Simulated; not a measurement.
# NbCrF6, r2SCAN: a self-consistent calculation at fixed positions

Program: an electronic-structure code (development build), plane waves with its own PAW datasets. The cell is strained, with displaced atoms. It was generated, and needn't be a real material.

## Input

Lengths are in Å, energies in eV and positions fractional. Keys for the starting density, mixing and convergence are left out.

```yaml
crystal:
  lattice:
    - [0.091947, 5.521097, 0.05746]
    - [5.40942, 0.091947, 0.109028]
    - [2.667508, 2.762687, -4.101129]
  atoms:
    - { symbol: Nb, position: [0.997325, 0.984082, 0.01435] }
    - { symbol: Cr, position: [0.507474, 0.480492, 0.00483] }
    - { symbol: F, position: [0.244299, 0.247897, 0.998438] }
    - { symbol: F, position: [0.274353, 0.757654, 0.968261] }
    - { symbol: F, position: [0.757676, 0.753867, 0.997424] }
    - { symbol: F, position: [0.754502, 0.239861, 0.006895] }
    - { symbol: F, position: [0.218706, 0.188764, 0.571966] }
    - { symbol: F, position: [0.783188, 0.787271, 0.440706] }
kpoints:
  mp_grid: { grid: [4, 4, 4], shift: [0.0, 0.0, 0.5] }
magnetization:
  spin_polarized: false
scf:
  occupations: { method: fermi_dirac }
  lower_state_search: "off"
hamiltonian:
  pseudopotentials: { kind: paw }
  xc: r2scan
basis:
  ecutwfc: 500
```

## Result

- Free energy: -12807.8827 eV per cell, -1600.9853 eV per atom (its zero depends on the PAW datasets)
- Energy extrapolated to zero smearing: -12807.7774 eV per cell
- Valence electrons: 69
- k-points at the start of the run: 32
- Spin: not polarised

Electrons near each atom are the smooth valence density's integral over a sphere (radii in Å: Nb 1.40, Cr 1.40, F 0.96). The spheres may overlap, only waves up to 11 Å⁻¹ are summed, and the values aren't ionic charges.

| Atom | Electrons |
|---|---|
| Nb 1 | 12.76 |
| Cr 2 | 13.64 |
| F 3 | 6.81 |
| F 4 | 6.83 |
| F 5 | 6.81 |
| F 6 | 6.86 |
| F 7 | 6.81 |
| F 8 | 6.85 |

Long-wave Fourier components of the smooth valence density, as its integral over the cell times exp(-iG·r), in electrons:

| h k l | d, Å | Re | Im |
|---|---|---|---|
| 1 0 0 | 4.648 | 0.13 | 0.69 |
| 0 1 0 | 4.623 | 2.69 | -0.21 |
| 1 0 1 | 4.564 | 1.70 | 0.10 |
| 0 1 1 | 4.459 | -1.52 | -0.92 |
| 0 0 1 | 4.181 | 33.0 | 0.49 |
| 1 1 1 | 3.926 | 31.2 | 1.00 |
| 1 -1 0 | 3.799 | 30.6 | -2.25 |
| 1 1 0 | 2.925 | 6.14 | 0.05 |
| 1 -1 1 | 2.832 | 5.96 | -1.43 |
| 1 1 2 | 2.803 | 4.99 | 0.46 |
| 1 -1 -1 | 2.792 | 5.20 | 0.91 |
| 2 0 1 | 2.759 | 4.46 | -0.91 |
| 0 2 1 | 2.702 | 3.85 | 2.66 |
| 0 1 -1 | 2.518 | -7.43 | -1.11 |

This state isn't known to be the ground state.
